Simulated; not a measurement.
# F6NaMnCs2, HSE06: a self-consistent calculation at fixed positions

Program: an electronic-structure code (development build), plane waves with its own PAW datasets. The cell matches entry 1535062 of the Crystallography Open Database, at 1.014 times its volume per atom.

## Input

Lengths are in Å, energies in eV and positions fractional. Keys for the starting density, mixing and convergence are left out.

```yaml
crystal:
  lattice:
    - [0.0, 4.401503, 4.401503]
    - [4.401503, 0.0, 4.401503]
    - [4.401503, 4.401503, 0.0]
  atoms:
    - { symbol: F, position: [0.785, 0.215, 0.215] }
    - { symbol: F, position: [0.215, 0.785, 0.215] }
    - { symbol: F, position: [0.215, 0.785, 0.785] }
    - { symbol: F, position: [0.785, 0.215, 0.785] }
    - { symbol: F, position: [0.215, 0.215, 0.785] }
    - { symbol: F, position: [0.785, 0.785, 0.215] }
    - { symbol: Na, position: [0.5, 0.5, 0.5] }
    - { symbol: Mn, position: [0.0, 0.0, 0.0] }
    - { symbol: Cs, position: [0.25, 0.25, 0.25] }
    - { symbol: Cs, position: [0.75, 0.75, 0.75] }
kpoints:
  mp_grid: { grid: [2, 2, 2], shift: [0, 0, 0] }
magnetization:
  spin_polarized: false
scf:
  occupations: { method: fermi_dirac }
hamiltonian:
  pseudopotentials: { kind: paw }
  xc: hse06
basis:
  ecutwfc: 420
```

## Result

The hybrid ran on the mesh above. Its free energy and density were then corrected to a 4×4×4 mesh, by adding the change that a PBE run showed between the two meshes.

- Free energy: -21591.7050 eV per cell, -2159.1705 eV per atom (its zero depends on the PAW datasets)
- Valence electrons: 84
- k-points at the start of the run: 3
- Spin: not polarised

Electrons near each atom are the smooth valence density's integral over a sphere (radii in Å: F 0.96, Na 1.40, Mn 1.40, Cs 1.40). The spheres may overlap, only waves up to 11 Å⁻¹ are summed, and the values aren't ionic charges.

| Atom | Electrons |
|---|---|
| F 1 | 6.75 |
| F 2 | 6.75 |
| F 3 | 6.75 |
| F 4 | 6.75 |
| F 5 | 6.75 |
| F 6 | 6.75 |
| Na 7 | 8.18 |
| Mn 8 | 15.62 |
| Cs 9 | 6.71 |
| Cs 10 | 6.71 |

Long-wave Fourier components of the smooth valence density, as its integral over the cell times exp(-iG·r), in electrons:

| h k l | d, Å | Re | Im |
|---|---|---|---|
| 0 0 1 | 5.082 | 13.5 | 0.00 |
| 0 1 0 | 5.082 | 13.5 | 0.00 |
| 1 0 0 | 5.082 | 13.5 | 0.00 |
| 1 1 1 | 5.082 | 13.5 | 0.00 |
| 0 1 1 | 4.402 | 23.1 | 0.00 |
| 1 0 1 | 4.402 | 23.1 | 0.00 |
| 1 1 0 | 4.402 | 23.1 | 0.00 |
| 1 2 1 | 3.112 | 14.4 | 0.00 |
| 2 1 1 | 3.112 | 14.4 | 0.00 |
| 0 1 -1 | 3.112 | 14.4 | 0.00 |
| 1 0 -1 | 3.112 | 14.4 | 0.00 |
| 1 1 2 | 3.112 | 14.4 | 0.00 |
| 1 -1 0 | 3.112 | 14.4 | 0.00 |
| 0 1 2 | 2.654 | 1.29 | 0.00 |

This state isn't known to be the ground state.
